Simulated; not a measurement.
# ZnI6, PBE: a self-consistent calculation at fixed positions

Program: an electronic-structure code (development build), plane waves with its own PAW datasets. The system is an isolated atom, molecule or cluster in a periodic box.

## Input

Lengths are in Å, energies in eV and positions fractional. Keys for the starting density, mixing and convergence are left out.

```yaml
crystal:
  lattice:
    - [14.744555, 0.0, 0.0]
    - [0.0, 14.589462, 0.0]
    - [0.0, 0.0, 14.657153]
  atoms:
    - { symbol: Zn, position: [0.500222332, 0.50039914, 0.503060858] }
    - { symbol: I, position: [0.536472891, 0.339556503, 0.562943255] }
    - { symbol: I, position: [0.546221936, 0.44646063, 0.337988338] }
    - { symbol: I, position: [0.466702546, 0.660443497, 0.438137829] }
    - { symbol: I, position: [0.451711113, 0.550243662, 0.662011662] }
    - { symbol: I, position: [0.664015189, 0.553220887, 0.535176026] }
    - { symbol: I, position: [0.335984811, 0.449741648, 0.467997651] }
kpoints:
  mp_grid: { grid: [1, 1, 1], shift: [0.0, 0.0, 0.0] }
magnetization:
  spin_polarized: false
scf:
  occupations: { method: gaussian, width: 0.0568 }
  lower_state_search: "off"
hamiltonian:
  pseudopotentials: { kind: paw }
  xc: pbe
basis:
  ecutwfc: 420
```

## Result

- Free energy: -48393.7536 eV per cell, -6913.3934 eV per atom (its zero depends on the PAW datasets)
- Energy extrapolated to zero smearing: -48393.6948 eV per cell
- Valence electrons: 114
- k-points at the start of the run: 1
- Spin: not polarised

Electrons near each atom are the smooth valence density's integral over a sphere (radii in Å: Zn 1.40, I 1.40). The spheres may overlap, only waves up to 11 Å⁻¹ are summed, and the values aren't ionic charges.

| Atom | Electrons |
|---|---|
| Zn 1 | 11.64 |
| I 2 | 15.01 |
| I 3 | 15.00 |
| I 4 | 15.01 |
| I 5 | 15.02 |
| I 6 | 15.01 |
| I 7 | 15.01 |

Long-wave Fourier components of the smooth valence density, as its integral over the cell times exp(-iG·r), in electrons:

| h k l | d, Å | Re | Im |
|---|---|---|---|
| 1 0 0 | 14.745 | -92.8 | 0.14 |
| 0 0 1 | 14.657 | -92.1 | 0.65 |
| 0 1 0 | 14.589 | -92.1 | -0.01 |
| 1 0 1 | 10.395 | 72.6 | -0.54 |
| 1 0 -1 | 10.395 | 73.5 | 0.26 |
| 1 1 0 | 10.371 | 73.3 | 0.21 |
| 1 -1 0 | 10.371 | 73.2 | 0.03 |
| 0 1 1 | 10.340 | 72.8 | -0.79 |
| 0 1 -1 | 10.340 | 73.8 | 0.49 |
| 1 1 1 | 8.466 | -56.1 | 0.39 |
| 1 1 -1 | 8.466 | -53.5 | -0.39 |
| 1 -1 1 | 8.466 | -57.9 | 0.31 |
| 1 -1 -1 | 8.466 | -57.9 | -0.63 |
| 2 0 0 | 7.372 | 49.9 | -0.26 |

This state isn't known to be the ground state.
